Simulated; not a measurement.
# W2Hg2S8, r2SCAN: a self-consistent calculation at fixed positions

Program: an electronic-structure code (development build), plane waves with its own PAW datasets. The cell is a known structure type with other elements put in, at an estimated volume. It was generated, and needn't be a real material.

## Input

Lengths are in Å, energies in eV and positions fractional. Keys for the starting density, mixing and convergence are left out.

```yaml
crystal:
  lattice:
    - [0.0, 7.133483, 0.0]
    - [6.755445, -3.566742, 0.0]
    - [2.407017, 0.0, -5.615454]
  atoms:
    - { symbol: W, position: [0.1868, 0.0, 0.75] }
    - { symbol: W, position: [0.8132, 0.0, 0.25] }
    - { symbol: Hg, position: [0.5, 0.5, 0.0] }
    - { symbol: Hg, position: [0.0, 0.5, 0.5] }
    - { symbol: S, position: [0.1884, 0.1932, 0.9709] }
    - { symbol: S, position: [0.9952, 0.8068, 0.5291] }
    - { symbol: S, position: [0.8116, 0.8068, 0.0291] }
    - { symbol: S, position: [0.0048, 0.1932, 0.4709] }
    - { symbol: S, position: [0.4811, 0.2302, 0.5277] }
    - { symbol: S, position: [0.2509, 0.7698, 0.9723] }
    - { symbol: S, position: [0.5189, 0.7698, 0.4723] }
    - { symbol: S, position: [0.7491, 0.2302, 0.0277] }
kpoints:
  mp_grid: { grid: [3, 3, 3], shift: [0.0, 0.0, 0.0] }
magnetization:
  spin_polarized: false
scf:
  occupations: { method: fermi_dirac, width: 0.105 }
  lower_state_search: "off"
hamiltonian:
  pseudopotentials: { kind: paw }
  xc: r2scan
basis:
  ecutwfc: 500
```

## Result

- Free energy: -55699.2968 eV per cell, -4641.6081 eV per atom (its zero depends on the PAW datasets)
- Energy extrapolated to zero smearing: -55699.2798 eV per cell
- Valence electrons: 116
- k-points at the start of the run: 10
- Spin: not polarised

Electrons near each atom are the smooth valence density's integral over a sphere (radii in Å: W 1.40, Hg 1.40, S 1.32). The spheres may overlap, only waves up to 11 Å⁻¹ are summed, and the values aren't ionic charges.

| Atom | Electrons |
|---|---|
| W 1 | 13.13 |
| W 2 | 13.13 |
| Hg 3 | 18.53 |
| Hg 4 | 18.53 |
| S 5 | 5.51 |
| S 6 | 5.51 |
| S 7 | 5.51 |
| S 8 | 5.51 |
| S 9 | 5.57 |
| S 10 | 5.57 |
| S 11 | 5.57 |
| S 12 | 5.57 |

Long-wave Fourier components of the smooth valence density, as its integral over the cell times exp(-iG·r), in electrons:

| h k l | d, Å | Re | Im |
|---|---|---|---|
| 0 1 0 | 6.209 | -2.29 | 0.00 |
| 1 0 0 | 6.186 | 12.7 | 0.00 |
| 1 -1 0 | 6.186 | 12.7 | 0.00 |
| 1 -1 -1 | 4.635 | 6.94 | 0.00 |
| 1 0 1 | 4.635 | -6.94 | 0.00 |
| 1 0 -1 | 3.803 | -45.8 | 0.00 |
| 1 -1 1 | 3.803 | 45.8 | 0.00 |
| 1 1 1 | 3.631 | 44.5 | 0.00 |
| 1 -2 -1 | 3.631 | -44.5 | 0.00 |
| 1 1 0 | 3.580 | 8.59 | 0.00 |
| 1 -2 0 | 3.580 | 8.59 | 0.00 |
| 2 -1 0 | 3.567 | -36.7 | 0.00 |
| 0 2 0 | 3.104 | 21.7 | 0.00 |
| 2 0 0 | 3.093 | 16.2 | 0.00 |

This state isn't known to be the ground state.
